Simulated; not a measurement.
# As4Cu4Tb3, r2SCAN: a self-consistent calculation at fixed positions

Program: an electronic-structure code (development build), plane waves with its own PAW datasets. The cell is a known structure type with other elements put in, then strained and with its atoms displaced. It was generated, and needn't be a real material.

## Input

Lengths are in Å, energies in eV and positions fractional. Keys for the starting density, mixing and convergence are left out.

```yaml
crystal:
  lattice:
    - [-0.000265, -0.068567, 4.409426]
    - [0.064702, -6.866109, 0.10855]
    - [7.306263, 3.399502, -2.259428]
  atoms:
    - { symbol: As, position: [0.216004, 0.676964, 0.418525] }
    - { symbol: As, position: [0.896795, 0.274216, 0.59398] }
    - { symbol: Cu, position: [0.310316, 0.166999, 0.703531] }
    - { symbol: Cu, position: [0.64139, 0.821763, 0.315819] }
    - { symbol: Cu, position: [0.275509, 0.514773, 0.660061] }
    - { symbol: Cu, position: [0.669453, 0.490324, 0.298316] }
    - { symbol: As, position: [0.576926, 0.826464, 0.985786] }
    - { symbol: As, position: [0.435271, 0.168069, 0.987865] }
    - { symbol: Tb, position: [0.09042, 0.097837, 0.195614] }
    - { symbol: Tb, position: [0.877911, 0.953639, 0.749656] }
    - { symbol: Tb, position: [0.000416, 0.514129, 0.034821] }
kpoints:
  mp_grid: { grid: [4, 3, 3], shift: [0.0, 0.0, 0.5] }
magnetization:
  spin_polarized: false
scf:
  occupations: { method: fermi_dirac }
  lower_state_search: standard
hamiltonian:
  pseudopotentials: { kind: paw }
  xc: r2scan
basis:
  ecutwfc: 500
```

## Result

- Free energy: -75841.5813 eV per cell, -6894.6892 eV per atom (its zero depends on the PAW datasets)
- Energy extrapolated to zero smearing: -75841.3213 eV per cell
- Valence electrons: 193
- k-points at the start of the run: 19
- Spin: not polarised

Electrons near each atom are the smooth valence density's integral over a sphere (radii in Å: As 1.40, Cu 1.40, Tb 1.40). The spheres may overlap, only waves up to 11 Å⁻¹ are summed, and the values aren't ionic charges.

| Atom | Electrons |
|---|---|
| As 1 | 14.17 |
| As 2 | 14.51 |
| Cu 3 | 19.10 |
| Cu 4 | 18.51 |
| Cu 5 | 18.59 |
| Cu 6 | 18.63 |
| As 7 | 14.32 |
| As 8 | 14.54 |
| Tb 9 | 16.89 |
| Tb 10 | 16.93 |
| Tb 11 | 16.85 |

Long-wave Fourier components of the smooth valence density, as its integral over the cell times exp(-iG·r), in electrons:

| h k l | d, Å | Re | Im |
|---|---|---|---|
| 0 0 1 | 7.338 | -1.13 | -0.71 |
| 0 1 0 | 6.262 | -1.10 | -3.23 |
| 0 1 -1 | 6.173 | -9.47 | -16.4 |
| 1 0 -1 | 4.222 | -30.9 | -1.16 |
| 1 0 0 | 4.221 | 0.13 | -5.81 |
| 0 1 1 | 4.019 | 40.9 | 8.15 |
| 0 1 -2 | 3.949 | 23.0 | 2.70 |
| 1 1 -1 | 3.763 | 4.72 | 1.26 |
| 0 0 2 | 3.669 | -22.5 | -13.6 |
| 1 -1 0 | 3.657 | 15.9 | 19.8 |
| 0 2 -1 | 3.431 | 6.62 | -1.81 |
| 1 1 0 | 3.361 | -23.3 | -5.80 |
| 1 1 -2 | 3.335 | -18.4 | 7.38 |
| 1 -1 -1 | 3.287 | 9.01 | -15.9 |

This state isn't known to be the ground state.
